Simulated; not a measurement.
# ReI4, PBE: a self-consistent calculation at fixed positions

Program: an electronic-structure code (development build), plane waves with its own PAW datasets. The system is an isolated atom, molecule or cluster in a periodic box.

## Input

Lengths are in Å, energies in eV and positions fractional. Keys for the starting density, mixing and convergence are left out.

```yaml
crystal:
  lattice:
    - [15.645586, 0.0, 0.0]
    - [0.0, 16.09288, 0.0]
    - [0.0, 0.0, 17.578665]
  atoms:
    - { symbol: Re, position: [0.500014748, 0.496509711, 0.501524997], spin: 2 }
    - { symbol: I, position: [0.626545951, 0.636925928, 0.507520672] }
    - { symbol: I, position: [0.517173776, 0.474235014, 0.667613686] }
    - { symbol: I, position: [0.373454049, 0.363074072, 0.492812201] }
    - { symbol: I, position: [0.47526871, 0.526726607, 0.332386314] }
kpoints:
  mp_grid: { grid: [1, 1, 1], shift: [0.0, 0.0, 0.0] }
magnetization:
  spin_polarized: true
scf:
  occupations: { method: gaussian, width: 0.0221 }
hamiltonian:
  pseudopotentials: { kind: paw }
  xc: pbe
basis:
  ecutwfc: 420
```

## Result

- Free energy: -40915.6609 eV per cell, -8183.1322 eV per atom (its zero depends on the PAW datasets)
- Energy extrapolated to zero smearing: -40915.6609 eV per cell
- Valence electrons: 83
- k-points at the start of the run: 1
- Spin: collinear
- Total spin moment of the cell: about 5.0 μB

Electrons near each atom are the smooth valence density's integral over a sphere (radii in Å: Re 1.40, I 1.40). The spheres may overlap, only waves up to 11 Å⁻¹ are summed, and the values aren't ionic charges. The spin moments are the program's own, from other spheres that don't overlap.

| Atom | Electrons | Spin moment, μB |
|---|---|---|
| Re 1 | 12.89 | 3.11 |
| I 2 | 14.96 | 0.20 |
| I 3 | 14.97 | 0.18 |
| I 4 | 14.97 | 0.18 |
| I 5 | 14.95 | 0.21 |

Long-wave Fourier components of the smooth valence density, as its integral over the cell times exp(-iG·r), in electrons:

| h k l | d, Å | Re | Im |
|---|---|---|---|
| 0 0 1 | 17.579 | -64.5 | 0.17 |
| 0 1 0 | 16.093 | -69.1 | -0.21 |
| 1 0 0 | 15.646 | -70.8 | -0.78 |
| 0 1 1 | 11.870 | 55.0 | 0.08 |
| 0 1 -1 | 11.870 | 48.0 | 0.42 |
| 1 0 1 | 11.687 | 48.3 | 0.13 |
| 1 0 -1 | 11.687 | 57.9 | 0.62 |
| 1 1 0 | 11.218 | 43.9 | 0.98 |
| 1 -1 0 | 11.218 | 77.7 | 0.52 |
| 1 1 1 | 9.456 | -26.4 | -0.52 |
| 1 1 -1 | 9.456 | -27.5 | -0.73 |
| 1 -1 1 | 9.456 | -52.8 | 0.27 |
| 1 -1 -1 | 9.456 | -68.8 | -0.49 |
| 0 0 2 | 8.789 | 29.0 | -0.33 |

This state isn't known to be the ground state.
